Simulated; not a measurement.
# Cl6HfTe4, r2SCAN: a self-consistent calculation at fixed positions

Program: an electronic-structure code (development build), plane waves with its own PAW datasets. The cell is strained, with displaced atoms. It was generated, and needn't be a real material.

## Input

Lengths are in Å, energies in eV and positions fractional. Keys for the starting density, mixing and convergence are left out.

```yaml
crystal:
  lattice:
    - [6.598392, -0.021885, 0.05804]
    - [0.588024, 6.702882, 0.066211]
    - [1.95064, 2.04166, 7.258829]
  atoms:
    - { symbol: Cl, position: [0.13693, 0.643974, 0.083988] }
    - { symbol: Cl, position: [0.864296, 0.351808, 0.910838] }
    - { symbol: Hf, position: [0.973738, 0.983409, 0.015675] }
    - { symbol: Cl, position: [0.204976, 0.022157, 0.712515] }
    - { symbol: Cl, position: [0.775819, 0.961225, 0.314095] }
    - { symbol: Cl, position: [0.281358, 0.084222, 0.086259] }
    - { symbol: Cl, position: [0.727115, 0.882012, 0.90571] }
    - { symbol: Te, position: [0.489453, 0.413596, 0.282852] }
    - { symbol: Te, position: [0.455028, 0.575944, 0.739103] }
    - { symbol: Te, position: [0.283479, 0.694617, 0.444826] }
    - { symbol: Te, position: [0.722028, 0.315729, 0.547551] }
kpoints:
  mp_grid: { grid: [3, 3, 3], shift: [0.0, 0.0, 0.0] }
magnetization:
  spin_polarized: false
scf:
  occupations: { method: fermi_dirac }
  lower_state_search: "off"
hamiltonian:
  pseudopotentials: { kind: paw }
  xc: r2scan
basis:
  ecutwfc: 500
```

## Result

- Free energy: -50225.1237 eV per cell, -4565.9203 eV per atom (its zero depends on the PAW datasets)
- Energy extrapolated to zero smearing: -50225.1208 eV per cell
- Valence electrons: 132
- k-points at the start of the run: 14
- Spin: not polarised

Electrons near each atom are the smooth valence density's integral over a sphere (radii in Å: Cl 1.28, Hf 1.40, Te 1.40). The spheres may overlap, only waves up to 11 Å⁻¹ are summed, and the values aren't ionic charges.

| Atom | Electrons |
|---|---|
| Cl 1 | 6.29 |
| Cl 2 | 6.25 |
| Hf 3 | 24.20 |
| Cl 4 | 6.29 |
| Cl 5 | 6.31 |
| Cl 6 | 6.28 |
| Cl 7 | 6.35 |
| Te 8 | 13.97 |
| Te 9 | 13.93 |
| Te 10 | 13.99 |
| Te 11 | 13.92 |

Long-wave Fourier components of the smooth valence density, as its integral over the cell times exp(-iG·r), in electrons:

| h k l | d, Å | Re | Im |
|---|---|---|---|
| 0 0 1 | 7.222 | 10.1 | -1.89 |
| 0 1 0 | 6.435 | 2.97 | 3.46 |
| 1 0 0 | 6.375 | -0.88 | -0.69 |
| 0 1 1 | 5.659 | 31.7 | 0.90 |
| 1 0 1 | 5.493 | 29.4 | 1.95 |
| 1 1 1 | 4.728 | 12.6 | 4.43 |
| 1 1 0 | 4.551 | 61.0 | 8.41 |
| 1 -1 0 | 4.508 | 18.8 | 3.26 |
| 1 0 -1 | 4.287 | 35.9 | 3.25 |
| 0 1 -1 | 4.248 | 31.6 | 5.62 |
| 1 -1 -1 | 3.865 | 34.5 | 3.34 |
| 1 -1 1 | 3.784 | 23.5 | -1.43 |
| 0 1 2 | 3.612 | 15.6 | -3.45 |
| 0 0 2 | 3.611 | 16.4 | 1.32 |

This state isn't known to be the ground state.
